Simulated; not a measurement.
# Bi2Ag5S4P, r2SCAN: a self-consistent calculation at fixed positions

Program: an electronic-structure code (development build), plane waves with its own PAW datasets. The cell is a known structure type with other elements put in, then strained and with its atoms displaced. It was generated, and needn't be a real material.

## Input

Lengths are in Å, energies in eV and positions fractional. Keys for the starting density, mixing and convergence are left out.

```yaml
crystal:
  lattice:
    - [-7.538099, -0.07777, 0.087003]
    - [-0.073487, 0.031231, 6.402828]
    - [0.021739, 5.720124, 3.229219]
  atoms:
    - { symbol: Bi, position: [0.502205, 0.282627, 0.635181] }
    - { symbol: Bi, position: [0.478229, 0.956732, 0.335768] }
    - { symbol: Ag, position: [0.778631, 0.679136, 0.367894] }
    - { symbol: Ag, position: [0.230922, 0.048543, 0.611306] }
    - { symbol: Ag, position: [0.221631, 0.679943, 0.383288] }
    - { symbol: Ag, position: [0.790096, 0.049154, 0.629077] }
    - { symbol: S, position: [0.006468, 0.101881, 0.296863] }
    - { symbol: S, position: [0.995235, 0.39282, 0.726522] }
    - { symbol: Ag, position: [0.49814, 0.390955, 0.995381] }
    - { symbol: S, position: [0.765691, 0.627382, 0.014643] }
    - { symbol: S, position: [0.225647, 0.664536, 0.989878] }
    - { symbol: P, position: [0.022261, 0.464394, 0.992339] }
kpoints:
  mp_grid: { grid: [3, 3, 3], shift: [0.5, 0.5, 0.0] }
magnetization:
  spin_polarized: false
scf:
  occupations: { method: fermi_dirac }
  lower_state_search: "off"
hamiltonian:
  pseudopotentials: { kind: paw }
  xc: r2scan
basis:
  ecutwfc: 500
```

## Result

- Free energy: -67223.2398 eV per cell, -5601.9367 eV per atom (its zero depends on the PAW datasets)
- Energy extrapolated to zero smearing: -67223.1592 eV per cell
- Valence electrons: 154
- k-points at the start of the run: 14
- Spin: not polarised

Electrons near each atom are the smooth valence density's integral over a sphere (radii in Å: Bi 1.40, Ag 1.40, S 1.32, P 1.39). The spheres may overlap, only waves up to 11 Å⁻¹ are summed, and the values aren't ionic charges.

| Atom | Electrons |
|---|---|
| Bi 1 | 12.93 |
| Bi 2 | 12.96 |
| Ag 3 | 18.02 |
| Ag 4 | 18.16 |
| Ag 5 | 18.07 |
| Ag 6 | 18.04 |
| S 7 | 5.35 |
| S 8 | 5.46 |
| Ag 9 | 18.12 |
| S 10 | 5.36 |
| S 11 | 5.53 |
| P 12 | 5.27 |

Long-wave Fourier components of the smooth valence density, as its integral over the cell times exp(-iG·r), in electrons:

| h k l | d, Å | Re | Im |
|---|---|---|---|
| 1 0 0 | 7.535 | -15.4 | -2.81 |
| 0 0 1 | 5.703 | -34.7 | -1.29 |
| 0 1 1 | 5.607 | 0.52 | 1.59 |
| 0 1 0 | 5.558 | 4.80 | 1.63 |
| 1 0 -1 | 4.594 | -7.56 | 1.62 |
| 1 1 0 | 4.539 | 4.39 | 13.8 |
| 1 1 1 | 4.520 | 0.26 | 16.5 |
| 1 0 1 | 4.503 | -9.48 | 3.67 |
| 1 -1 -1 | 4.476 | 7.54 | -9.98 |
| 1 -1 0 | 4.410 | 2.80 | -18.3 |
| 2 0 0 | 3.768 | -18.1 | 5.19 |
| 0 1 2 | 3.284 | -59.3 | -27.6 |
| 0 1 -1 | 3.255 | -60.7 | -22.5 |
| 0 2 1 | 3.201 | -8.62 | 44.3 |

This state isn't known to be the ground state.
